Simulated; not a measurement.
# Rh2Cl8Li2, a composed functional: a self-consistent calculation at fixed positions

Program: an electronic-structure code (development build), plane waves with its own PAW datasets. The cell is a known structure type with other elements put in, at an estimated volume. It was generated, and needn't be a real material.

## Input

Lengths are in Å, energies in eV and positions fractional. Keys for the starting density, mixing and convergence are left out.

```yaml
crystal:
  lattice:
    - [0.0, 6.332619, 0.0]
    - [6.332619, 0.0, 0.0]
    - [3.16631, 3.16631, -7.041501]
  atoms:
    - { symbol: Rh, position: [0.375, 0.125, 0.75] }
    - { symbol: Rh, position: [0.625, 0.875, 0.25] }
    - { symbol: Cl, position: [0.7084, 0.3717, 0.5796] }
    - { symbol: Cl, position: [0.8717, 0.712, 0.0796] }
    - { symbol: Cl, position: [0.212, 0.0487, 0.5796] }
    - { symbol: Cl, position: [0.5487, 0.2084, 0.0796] }
    - { symbol: Cl, position: [0.2916, 0.6283, 0.4204] }
    - { symbol: Cl, position: [0.1283, 0.288, 0.9204] }
    - { symbol: Cl, position: [0.788, 0.9513, 0.4204] }
    - { symbol: Cl, position: [0.4513, 0.7916, 0.9204] }
    - { symbol: Li, position: [0.875, 0.625, 0.75] }
    - { symbol: Li, position: [0.125, 0.375, 0.25] }
kpoints:
  mp_grid: { grid: [3, 3, 3], shift: [0.0, 0.0, 0.0] }
magnetization:
  spin_polarized: false
scf:
  occupations: { method: fermi_dirac }
  lower_state_search: "off"
hamiltonian:
  pseudopotentials: { kind: paw }
  xc: { exchange: r2scan, correlation: pbe }
basis:
  ecutwfc: 500
```

## Result

- Free energy: -21917.4349 eV per cell, -1826.4529 eV per atom (its zero depends on the PAW datasets)
- Energy extrapolated to zero smearing: -21917.2214 eV per cell
- Valence electrons: 96
- k-points at the start of the run: 6
- Spin: not polarised

Electrons near each atom are the smooth valence density's integral over a sphere (radii in Å: Rh 1.40, Cl 1.28, Li 1.40). The spheres may overlap, only waves up to 11 Å⁻¹ are summed, and the values aren't ionic charges.

| Atom | Electrons |
|---|---|
| Rh 1 | 16.35 |
| Rh 2 | 16.35 |
| Cl 3 | 6.28 |
| Cl 4 | 6.28 |
| Cl 5 | 6.28 |
| Cl 6 | 6.28 |
| Cl 7 | 6.28 |
| Cl 8 | 6.28 |
| Cl 9 | 6.28 |
| Cl 10 | 6.28 |
| Li 11 | 2.20 |
| Li 12 | 2.20 |

Long-wave Fourier components of the smooth valence density, as its integral over the cell times exp(-iG·r), in electrons:

| h k l | d, Å | Re | Im |
|---|---|---|---|
| 0 1 0 | 5.776 | 20.7 | 0.00 |
| 1 0 0 | 5.776 | -20.7 | 0.00 |
| 0 1 1 | 5.776 | 20.7 | 0.00 |
| 1 0 1 | 5.776 | 20.7 | 0.00 |
| 1 1 0 | 3.779 | -28.5 | 0.00 |
| 1 1 2 | 3.779 | 28.5 | 0.00 |
| 1 -1 1 | 3.779 | 28.5 | 0.00 |
| 1 -1 -1 | 3.779 | -28.5 | 0.00 |
| 0 1 -1 | 3.771 | -21.0 | 0.00 |
| 1 0 -1 | 3.771 | -21.0 | 0.00 |
| 0 1 2 | 3.771 | -21.0 | 0.00 |
| 1 0 2 | 3.771 | 21.0 | 0.00 |
| 0 0 2 | 3.521 | -9.16 | 0.00 |
| 0 2 1 | 3.166 | 4.06 | 0.00 |

This state isn't known to be the ground state.
